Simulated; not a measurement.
# Mn3Co3As3, r2SCAN: a self-consistent calculation at fixed positions

Program: an electronic-structure code (development build), plane waves with its own PAW datasets. The cell is a known structure type with other elements put in, then strained and with its atoms displaced. It was generated, and needn't be a real material.

## Input

Lengths are in Å, energies in eV and positions fractional. Keys for the starting density, mixing and convergence are left out.

```yaml
crystal:
  lattice:
    - [6.276933, -0.012292, 0.034266]
    - [-3.149111, 5.70395, -0.121537]
    - [0.019633, -0.069075, 3.613974]
  atoms:
    - { symbol: Mn, position: [0.576028, 0.025914, 0.518876] }
    - { symbol: Mn, position: [0.39744, 0.391607, 0.541137] }
    - { symbol: Mn, position: [0.957912, 0.537478, 0.412014] }
    - { symbol: Co, position: [0.271881, 0.054479, 0.909431] }
    - { symbol: Co, position: [0.768809, 0.777839, 0.994557] }
    - { symbol: Co, position: [0.980478, 0.23862, 0.96168] }
    - { symbol: As, position: [0.975901, 0.987556, 0.456875] }
    - { symbol: As, position: [0.360913, 0.668352, 0.992135] }
    - { symbol: As, position: [0.635898, 0.365951, 0.986604] }
kpoints:
  mp_grid: { grid: [4, 3, 5], shift: [0.5, 0.0, 0.0] }
magnetization:
  spin_polarized: false
scf:
  occupations: { method: fermi_dirac }
  lower_state_search: "off"
hamiltonian:
  pseudopotentials: { kind: paw }
  xc: r2scan
basis:
  ecutwfc: 500
```

## Result

- Free energy: -41694.5711 eV per cell, -4632.7301 eV per atom (its zero depends on the PAW datasets)
- Energy extrapolated to zero smearing: -41694.2608 eV per cell
- Valence electrons: 141
- k-points at the start of the run: 30
- Spin: not polarised

Electrons near each atom are the smooth valence density's integral over a sphere (radii in Å: Mn 1.40, Co 1.39, As 1.40). The spheres may overlap, only waves up to 11 Å⁻¹ are summed, and the values aren't ionic charges.

| Atom | Electrons |
|---|---|
| Mn 1 | 14.32 |
| Mn 2 | 14.67 |
| Mn 3 | 14.31 |
| Co 4 | 16.99 |
| Co 5 | 17.17 |
| Co 6 | 16.75 |
| As 7 | 14.65 |
| As 8 | 14.21 |
| As 9 | 14.69 |

Long-wave Fourier components of the smooth valence density, as the integral over the cell of the density times exp(-iG·r), in electrons:

| h k l | d, Å | Re | Im |
|---|---|---|---|
| 0 1 0 | 5.695 | 6.11 | -10.2 |
| 1 -1 0 | 5.505 | 13.5 | -1.35 |
| 1 0 0 | 5.489 | 1.34 | 5.33 |
| 0 0 1 | 3.612 | 17.8 | 7.95 |
| 1 -2 0 | 3.254 | 15.5 | -3.26 |
| 1 1 0 | 3.243 | -1.97 | -3.61 |
| 2 -1 0 | 3.138 | 5.02 | 8.32 |
| 0 1 -1 | 3.103 | -10.7 | -4.63 |
| 1 -1 1 | 3.059 | 8.58 | 7.84 |
| 1 0 -1 | 3.029 | -10.4 | 11.0 |
| 1 0 1 | 3.006 | 6.97 | -9.18 |
| 0 1 1 | 3.000 | 6.59 | 10.9 |
| 1 -1 -1 | 2.983 | 5.92 | -2.31 |
| 0 2 0 | 2.847 | 9.76 | -0.35 |

This state isn't known to be the ground state. Spin polarisation was switched off, and a magnetic state may lie much lower.
